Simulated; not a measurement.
# SrFe2AsP, r2SCAN: a self-consistent calculation at fixed positions

Program: an electronic-structure code (development build), plane waves with its own PAW datasets. The cell is a crystal's, with a point defect. It was generated, and needn't be a real material.

## Input

Lengths are in Å, energies in eV and positions fractional. Keys for the starting density, mixing and convergence are left out.

```yaml
crystal:
  lattice:
    - [-2.87094, 2.799867, 0.044862]
    - [-0.184248, 2.713571, 6.350961]
    - [2.774858, 2.702726, -0.078718]
  atoms:
    - { symbol: Sr, position: [0.963992, 0.002936, 0.025775] }
    - { symbol: Fe, position: [0.761786, 0.520365, 0.214768] }
    - { symbol: Fe, position: [0.264146, 0.499783, 0.735895] }
    - { symbol: As, position: [0.677882, 0.70833, 0.620573] }
    - { symbol: P, position: [0.364382, 0.284767, 0.367501] }
kpoints:
  mp_grid: { grid: [5, 3, 5], shift: [0.0, 0.5, 0.5] }
magnetization:
  spin_polarized: false
scf:
  occupations: { method: fermi_dirac }
  lower_state_search: "off"
hamiltonian:
  pseudopotentials: { kind: paw }
  xc: r2scan
basis:
  ecutwfc: 500
```

## Result

- Free energy: -18152.1212 eV per cell, -3630.4242 eV per atom (its zero depends on the PAW datasets)
- Energy extrapolated to zero smearing: -18152.0459 eV per cell
- Valence electrons: 62
- k-points at the start of the run: 38
- Spin: not polarised

Electrons near each atom are the smooth valence density's integral over a sphere (radii in Å: Sr 1.40, Fe 1.40, As 1.40, P 1.39). The spheres may overlap, only waves up to 11 Å⁻¹ are summed, and the values aren't ionic charges.

| Atom | Electrons |
|---|---|
| Sr 1 | 8.00 |
| Fe 2 | 15.87 |
| Fe 3 | 15.84 |
| As 4 | 14.50 |
| P 5 | 4.61 |

Long-wave Fourier components of the smooth valence density, as its integral over the cell times exp(-iG·r), in electrons:

| h k l | d, Å | Re | Im |
|---|---|---|---|
| 0 1 0 | 6.363 | -25.8 | 10.9 |
| 1 1 0 | 3.847 | -6.12 | -3.93 |
| 1 0 0 | 3.800 | -1.35 | 9.71 |
| 0 0 1 | 3.744 | -2.74 | 5.23 |
| 0 1 1 | 3.663 | -1.34 | -8.91 |
| 0 2 0 | 3.182 | 17.2 | -7.54 |
| 1 2 0 | 2.945 | 16.9 | -4.60 |
| 0 1 -1 | 2.917 | 11.3 | -3.06 |
| 1 -1 0 | 2.883 | 16.8 | 2.13 |
| 1 0 -1 | 2.820 | -6.84 | 3.42 |
| 0 2 1 | 2.805 | 13.4 | -2.54 |
| 1 1 1 | 2.750 | -6.63 | -0.61 |
| 1 1 -1 | 2.620 | 24.3 | 3.09 |
| 1 -1 -1 | 2.537 | 18.3 | -8.26 |

This state isn't known to be the ground state.
